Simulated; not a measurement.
# Pd2Cl4, r2SCAN: a self-consistent calculation at fixed positions

Program: an electronic-structure code (development build), plane waves with its own PAW datasets. The cell is strained, with displaced atoms. It was generated, and needn't be a real material. It carries a charge of +2 e.

## Input

Lengths are in Å, energies in eV and positions fractional. Keys for the starting density, mixing and convergence are left out.

```yaml
crystal:
  lattice:
    - [3.89291, -0.011504, 0.005018]
    - [-0.010085, 3.371166, 0.005818]
    - [0.014487, 0.019162, 11.258819]
  atoms:
    - { symbol: Pd, position: [0.994591, 0.507111, 0.003269] }
    - { symbol: Pd, position: [0.510797, 0.001186, 0.50276] }
    - { symbol: Cl, position: [0.193841, 0.996057, 0.129461] }
    - { symbol: Cl, position: [0.319288, 0.506583, 0.634173] }
    - { symbol: Cl, position: [0.680274, 0.491032, 0.370497] }
    - { symbol: Cl, position: [0.845557, 0.010825, 0.868174] }
kpoints:
  mp_grid: { grid: [5, 5, 2], shift: [0.5, 0.5, 0.0] }
magnetization:
  spin_polarized: false
scf:
  occupations: { method: fermi_dirac }
  lower_state_search: "off"
hamiltonian:
  pseudopotentials: { kind: paw }
  xc: r2scan
total_charge: 2
basis:
  ecutwfc: 500
```

## Result

- Free energy: -18317.1101 eV per cell, -3052.8517 eV per atom (its zero depends on the PAW datasets)
- Energy extrapolated to zero smearing: -18316.9772 eV per cell
- Valence electrons: 62
- k-points at the start of the run: 26
- Spin: not polarised

Electrons near each atom are the smooth valence density's integral over a sphere (radii in Å: Pd 1.40, Cl 1.28). The spheres may overlap, only waves up to 11 Å⁻¹ are summed, and the values aren't ionic charges.

| Atom | Electrons |
|---|---|
| Pd 1 | 17.02 |
| Pd 2 | 16.99 |
| Cl 3 | 6.03 |
| Cl 4 | 6.01 |
| Cl 5 | 6.02 |
| Cl 6 | 6.02 |

Long-wave Fourier components of the smooth valence density, as the integral over the cell of the density times exp(-iG·r), in electrons:

| h k l | d, Å | Re | Im |
|---|---|---|---|
| 0 0 1 | 11.259 | 0.07 | 0.14 |
| 0 0 2 | 5.629 | 29.2 | -1.15 |
| 1 0 0 | 3.893 | 0.31 | 0.83 |
| 0 0 3 | 3.753 | 0.11 | -0.57 |
| 1 0 1 | 3.682 | 31.4 | -0.74 |
| 1 0 -1 | 3.676 | 31.0 | -1.06 |
| 0 1 0 | 3.371 | 0.01 | 0.24 |
| 0 1 1 | 3.232 | -14.0 | 0.98 |
| 0 1 -1 | 3.226 | -14.0 | 0.16 |
| 1 0 2 | 3.206 | -12.9 | 2.03 |
| 1 0 -2 | 3.198 | 12.9 | 0.64 |
| 0 1 2 | 2.897 | 0.74 | 0.47 |
| 0 1 -2 | 2.888 | -0.53 | 0.38 |
| 0 0 4 | 2.815 | 9.67 | -1.46 |

This state isn't known to be the ground state.
